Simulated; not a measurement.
# S6Re4, PBE +U: a self-consistent calculation at fixed positions

Program: an electronic-structure code (development build), plane waves with its own PAW datasets. The cell is a known structure type with other elements put in, at an estimated volume. It was generated, and needn't be a real material.

## Input

Lengths are in Å, energies in eV and positions fractional. Keys for the starting density, mixing and convergence are left out.

```yaml
crystal:
  lattice:
    - [-6.168067, 0.0, 0.0]
    - [1.918315, -5.862173, 0.0]
    - [3.084033, 0.0, 5.394743]
  atoms:
    - { symbol: S, position: [0.8983, 0.8927, 0.5144] }
    - { symbol: S, position: [0.3839, 0.3927, 0.4856] }
    - { symbol: S, position: [0.586, 0.8884, 0.8364] }
    - { symbol: S, position: [0.7496, 0.3884, 0.1636] }
    - { symbol: Re, position: [0.2733, 0.0033, 0.4864] }
    - { symbol: Re, position: [0.7869, 0.5033, 0.5136] }
    - { symbol: Re, position: [0.5798, 0.0, 0.1596] }
    - { symbol: Re, position: [0.4202, 0.5, 0.8404] }
    - { symbol: S, position: [0.2105, 0.8632, 0.1586] }
    - { symbol: S, position: [0.0519, 0.3632, 0.8414] }
kpoints:
  mp_grid: { grid: [4, 3, 4], shift: [0.0, 0.5, 0.5] }
magnetization:
  spin_polarized: true
scf:
  occupations: { method: fermi_dirac }
hamiltonian:
  pseudopotentials: { kind: paw }
  xc: pbe
  hubbard:
    projectors: all-electron-ortho-atomic
    sites: [{ species: Re, l: d, u_eff: 2.34 }]
    double_counting: amf
basis:
  ecutwfc: 420
```

## Result

- Free energy: -48883.5559 eV per cell, -4888.3556 eV per atom (its zero depends on the PAW datasets)
- Energy extrapolated to zero smearing: -48883.4274 eV per cell
- Valence electrons: 96
- k-points at the start of the run: 16
- Spin: collinear, with every site's spin moment under 0.01 μB

Electrons near each atom are the smooth valence density's integral over a sphere (radii in Å: S 1.32, Re 1.40). The spheres may overlap, only waves up to 11 Å⁻¹ are summed, and the values aren't ionic charges.

| Atom | Electrons |
|---|---|
| S 1 | 5.74 |
| S 2 | 5.74 |
| S 3 | 5.79 |
| S 4 | 5.79 |
| Re 5 | 14.04 |
| Re 6 | 14.04 |
| Re 7 | 14.04 |
| Re 8 | 14.04 |
| S 9 | 5.76 |
| S 10 | 5.76 |

Long-wave Fourier components of the smooth valence density, as its integral over the cell times exp(-iG·r), in electrons:

| h k l | d, Å | Re | Im |
|---|---|---|---|
| 0 0 1 | 5.395 | -10.6 | 0.00 |
| 1 0 0 | 5.151 | -18.2 | 0.47 |
| 1 0 -1 | 5.151 | -18.2 | 0.47 |
| 1 -1 0 | 4.532 | -3.47 | -10.1 |
| 1 -1 -1 | 4.532 | 3.47 | 10.1 |
| 0 1 1 | 3.970 | 0.20 | -18.1 |
| 0 1 -1 | 3.970 | -0.20 | 18.1 |
| 1 1 0 | 3.432 | -3.53 | -9.00 |
| 1 1 -1 | 3.432 | 3.53 | 9.00 |
| 1 0 1 | 3.066 | -3.51 | 0.81 |
| 1 0 -2 | 3.066 | -3.51 | 0.81 |
| 2 0 -1 | 2.931 | 27.0 | -20.2 |
| 0 2 0 | 2.931 | 33.2 | 14.2 |
| 1 -1 1 | 2.918 | -12.1 | 32.9 |

This state isn't known to be the ground state.
